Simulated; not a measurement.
# P2HgNi2, a composed functional: a self-consistent calculation at fixed positions

Program: an electronic-structure code (development build), plane waves with its own PAW datasets. The cell is a known structure type with other elements put in, at an estimated volume. It was generated, and needn't be a real material.

## Input

Lengths are in Å, energies in eV and positions fractional. Keys for the starting density, mixing and convergence are left out.

```yaml
crystal:
  lattice:
    - [0.0, 3.947926, 0.0]
    - [3.947926, 0.0, 0.0]
    - [1.973963, 1.973963, -4.744999]
  atoms:
    - { symbol: P, position: [0.376, 0.376, 0.248] }
    - { symbol: P, position: [0.624, 0.624, 0.752] }
    - { symbol: Hg, position: [0.0, 0.0, 0.0] }
    - { symbol: Ni, position: [0.75, 0.25, 0.5] }
    - { symbol: Ni, position: [0.25, 0.75, 0.5] }
kpoints:
  mp_grid: { grid: [3, 3, 3], shift: [0, 0, 0] }
magnetization:
  spin_polarized: false
scf:
  occupations: { method: fermi_dirac }
hamiltonian:
  pseudopotentials: { kind: paw }
  xc:
    exchange: pbe
    correlation: pbe
    exx: [{ coeff: 0.325, omega: 0.974 }, { coeff: 0.03 }]
basis:
  ecutwfc: 420
```

## Result

The hybrid ran on the mesh above. Its free energy and density were then corrected to a 5×5×4 mesh, by adding the change that a PBE run showed between the two meshes.

- Free energy: -27004.5100 eV per cell, -5400.9020 eV per atom (its zero depends on the PAW datasets)
- Valence electrons: 66
- k-points at the start of the run: 6
- Spin: not polarised

Electrons near each atom are the smooth valence density's integral over a sphere (radii in Å: P 1.39, Hg 1.40, Ni 1.38). The spheres may overlap, only waves up to 11 Å⁻¹ are summed, and the values aren't ionic charges.

| Atom | Electrons |
|---|---|
| P 1 | 4.72 |
| P 2 | 4.72 |
| Hg 3 | 18.56 |
| Ni 4 | 17.95 |
| Ni 5 | 17.95 |

Long-wave Fourier components of the smooth valence density, as its integral over the cell times exp(-iG·r), in electrons:

| h k l | d, Å | Re | Im |
|---|---|---|---|
| 0 0 1 | 4.745 | -15.5 | 0.00 |
| 0 1 0 | 3.645 | 10.9 | 0.00 |
| 0 1 1 | 3.645 | 10.9 | 0.00 |
| 1 0 0 | 3.645 | 10.9 | 0.00 |
| 1 0 1 | 3.645 | 10.9 | 0.00 |
| 1 1 1 | 2.792 | -11.8 | 0.00 |
| 1 -1 0 | 2.792 | -11.7 | 0.00 |
| 0 1 2 | 2.469 | 11.7 | 0.00 |
| 0 1 -1 | 2.469 | 11.7 | 0.00 |
| 1 0 2 | 2.469 | 11.7 | 0.00 |
| 1 0 -1 | 2.469 | 11.7 | 0.00 |
| 1 1 0 | 2.406 | 34.2 | 0.00 |
| 1 1 2 | 2.406 | 34.2 | 0.00 |
| 1 -1 1 | 2.406 | 34.2 | 0.00 |

This state isn't known to be the ground state.
